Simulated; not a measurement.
# TmPt3, r2SCAN: a self-consistent calculation at fixed positions

Program: an electronic-structure code (development build), plane waves with its own PAW datasets. The cell matches entry 1523571 of the Crystallography Open Database, at 1.044 times its volume per atom.

## Input

Lengths are in Å, energies in eV and positions fractional. Keys for the starting density, mixing and convergence are left out.

```yaml
crystal:
  lattice:
    - [4.098335, 0.0, 0.0]
    - [0.0, 4.098335, 0.0]
    - [0.0, 0.0, 4.098335]
  atoms:
    - { symbol: Tm, position: [0.0, 0.0, 0.0] }
    - { symbol: Pt, position: [0.0, 0.5, 0.5] }
    - { symbol: Pt, position: [0.5, 0.0, 0.5] }
    - { symbol: Pt, position: [0.5, 0.5, 0.0] }
kpoints:
  mp_grid: { grid: [5, 5, 5], shift: [0.5, 0.5, 0.5] }
magnetization:
  spin_polarized: false
scf:
  occupations: { method: fermi_dirac }
  lower_state_search: standard
hamiltonian:
  pseudopotentials: { kind: paw }
  xc: r2scan
basis:
  ecutwfc: 500
```

## Result

- Free energy: -50535.8394 eV per cell, -12633.9598 eV per atom (its zero depends on the PAW datasets)
- Energy extrapolated to zero smearing: -50535.6199 eV per cell
- Valence electrons: 77
- k-points at the start of the run: 63 (the crystal's symmetry wasn't imposed)
- Spin: not polarised

Electrons near each atom are the smooth valence density's integral over a sphere (radii in Å: Tm 1.40, Pt 1.40). The spheres may overlap, only waves up to 11 Å⁻¹ are summed, and the values aren't ionic charges.

| Atom | Electrons |
|---|---|
| Tm 1 | 21.07 |
| Pt 2 | 17.01 |
| Pt 3 | 17.01 |
| Pt 4 | 17.01 |

Long-wave Fourier components of the smooth valence density, as its integral over the cell times exp(-iG·r), in electrons:

| h k l | d, Å | Re | Im |
|---|---|---|---|
| 0 0 1 | 4.098 | 4.69 | 0.00 |
| 0 1 0 | 4.098 | 4.69 | 0.00 |
| 1 0 0 | 4.098 | 4.69 | 0.00 |
| 0 1 1 | 2.898 | 4.87 | 0.00 |
| 0 1 -1 | 2.898 | 4.87 | 0.00 |
| 1 0 1 | 2.898 | 4.87 | 0.00 |
| 1 0 -1 | 2.898 | 4.87 | 0.00 |
| 1 1 0 | 2.898 | 4.87 | 0.00 |
| 1 -1 0 | 2.898 | 4.87 | 0.00 |
| 1 1 1 | 2.366 | 38.2 | 0.00 |
| 1 1 -1 | 2.366 | 38.2 | 0.00 |
| 1 -1 1 | 2.366 | 38.2 | 0.00 |
| 1 -1 -1 | 2.366 | 38.2 | 0.00 |
| 0 0 2 | 2.049 | 31.8 | 0.00 |

This state isn't known to be the ground state.
